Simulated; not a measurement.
# V, PBE: a self-consistent calculation at fixed positions

Program: an electronic-structure code (development build), plane waves with its own PAW datasets. The system is an isolated atom, molecule or cluster in a periodic box.

## Input

Lengths are in Å, energies in eV and positions fractional. Keys for the starting density, mixing and convergence are left out.

```yaml
crystal:
  lattice:
    - [10.249529, 0.0, 0.0]
    - [0.0, 10.008454, 0.0]
    - [0.0, 0.0, 10.215509]
  atoms:
    - { symbol: V, position: [0.5, 0.5, 0.5], spin: 3.0 }
kpoints:
  mp_grid: { grid: [1, 1, 1], shift: [0.0, 0.0, 0.0] }
magnetization:
  spin_polarized: true
scf:
  occupations: { method: fermi_dirac, width: 0.0293 }
hamiltonian:
  pseudopotentials: { kind: paw }
  xc: pbe
basis:
  ecutwfc: 420
```

## Result

- Free energy: -2907.0651 eV per cell, -2907.0651 eV per atom (its zero depends on the PAW datasets)
- Energy extrapolated to zero smearing: -2907.0448 eV per cell
- Valence electrons: 13
- k-points at the start of the run: 1 (the crystal's symmetry wasn't imposed)
- Spin: collinear
- Total spin moment of the cell: about 5.0 μB

Electrons near each atom are the smooth valence density's integral over a sphere (radii in Å: V 1.40). The spheres may overlap, only waves up to 11 Å⁻¹ are summed, and the values aren't ionic charges. The spin moments are the program's own, from other spheres that don't overlap.

| Atom | Electrons | Spin moment, μB |
|---|---|---|
| V 1 | 11.68 | 4.99 |

Long-wave Fourier components of the smooth valence density, as its integral over the cell times exp(-iG·r), in electrons:

| h k l | d, Å | Re | Im |
|---|---|---|---|
| 1 0 0 | 10.249 | -12.4 | 0.00 |
| 0 0 1 | 10.216 | -12.4 | 0.00 |
| 0 1 0 | 10.008 | -12.3 | 0.00 |
| 1 0 1 | 7.236 | 11.8 | 0.00 |
| 1 0 -1 | 7.236 | 11.8 | 0.00 |
| 1 1 0 | 7.161 | 11.8 | 0.00 |
| 1 -1 0 | 7.161 | 11.8 | 0.00 |
| 0 1 1 | 7.149 | 11.8 | 0.00 |
| 0 1 -1 | 7.149 | 11.8 | 0.00 |
| 1 1 1 | 5.864 | -11.3 | 0.00 |
| 1 1 -1 | 5.864 | -11.3 | 0.00 |
| 1 -1 1 | 5.864 | -11.3 | 0.00 |
| 1 -1 -1 | 5.864 | -11.3 | 0.00 |
| 2 0 0 | 5.125 | 10.9 | 0.00 |

This state isn't known to be the ground state.
